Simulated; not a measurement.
# H8Cl2N4Zn, r2SCAN: a self-consistent calculation at fixed positions

Program: an electronic-structure code (development build), plane waves with its own PAW datasets. The cell matches entry 2310379 of the Crystallography Open Database, at 0.973 times its volume per atom.

## Input

Lengths are in Å, energies in eV and positions fractional. Keys for the starting density, mixing and convergence are left out.

```yaml
crystal:
  lattice:
    - [4.45454843, 3.92436302, 0.0]
    - [4.45454843, -3.92436302, 0.0]
    - [1.09582882, 0.0, -3.94341006]
  atoms:
    - { symbol: H, position: [0.325, 0.999, 0.464] }
    - { symbol: H, position: [0.001, 0.675, 0.536] }
    - { symbol: H, position: [0.675, 0.001, 0.536] }
    - { symbol: H, position: [0.999, 0.325, 0.464] }
    - { symbol: Cl, position: [0.2868, 0.2868, 0.0] }
    - { symbol: Cl, position: [0.7132, 0.7132, 0.0] }
    - { symbol: "N", position: [0.239, 0.855, 0.619] }
    - { symbol: "N", position: [0.145, 0.761, 0.381] }
    - { symbol: "N", position: [0.761, 0.145, 0.381] }
    - { symbol: "N", position: [0.855, 0.239, 0.619] }
    - { symbol: H, position: [0.384, 0.734, 0.67] }
    - { symbol: H, position: [0.266, 0.616, 0.33] }
    - { symbol: H, position: [0.616, 0.266, 0.33] }
    - { symbol: H, position: [0.734, 0.384, 0.67] }
    - { symbol: Zn, position: [0.0, 0.0, 0.0] }
kpoints:
  mp_grid: { grid: [3, 3, 5], shift: [0.0, 0.0, 0.0] }
magnetization:
  spin_polarized: false
scf:
  occupations: { method: cold, width: 0.2047 }
  lower_state_search: "off"
hamiltonian:
  pseudopotentials: { kind: paw }
  xc: r2scan
basis:
  ecutwfc: 500
```

## Result

- Free energy: -7165.3220 eV per cell, -477.6881 eV per atom (its zero depends on the PAW datasets)
- Energy extrapolated to zero smearing: -7165.3220 eV per cell
- Valence electrons: 54
- k-points at the start of the run: 16
- Spin: not polarised

Electrons near each atom are the smooth valence density's integral over a sphere (radii in Å: H 0.66, Cl 1.28, N 1.02, Zn 1.40). The spheres may overlap, only waves up to 11 Å⁻¹ are summed, and the values aren't ionic charges.

| Atom | Electrons |
|---|---|
| H 1 | 0.87 |
| H 2 | 0.87 |
| H 3 | 0.87 |
| H 4 | 0.87 |
| Cl 5 | 6.24 |
| Cl 6 | 6.24 |
| N 7 | 5.43 |
| N 8 | 5.43 |
| N 9 | 5.43 |
| N 10 | 5.43 |
| H 11 | 0.86 |
| H 12 | 0.86 |
| H 13 | 0.86 |
| H 14 | 0.86 |
| Zn 15 | 11.43 |

Long-wave Fourier components of the smooth valence density, as its integral over the cell times exp(-iG·r), in electrons:

| h k l | d, Å | Re | Im |
|---|---|---|---|
| 0 1 0 | 5.792 | 13.6 | 0.00 |
| 1 0 0 | 5.792 | 13.6 | 0.00 |
| 1 1 0 | 4.292 | 15.1 | 0.00 |
| 0 0 1 | 3.943 | 3.76 | 0.00 |
| 1 -1 0 | 3.924 | 4.29 | 0.00 |
| 0 1 1 | 3.574 | 3.74 | 0.00 |
| 1 0 1 | 3.574 | 3.74 | 0.00 |
| 1 1 1 | 3.391 | -0.42 | 0.00 |
| 0 1 -1 | 3.016 | 2.86 | 0.00 |
| 1 0 -1 | 3.016 | 2.86 | 0.00 |
| 0 2 0 | 2.896 | -6.40 | 0.00 |
| 2 0 0 | 2.896 | -6.40 | 0.00 |
| 1 -1 1 | 2.782 | 22.7 | 0.00 |
| 1 -1 -1 | 2.782 | 22.7 | 0.00 |

This state isn't known to be the ground state.
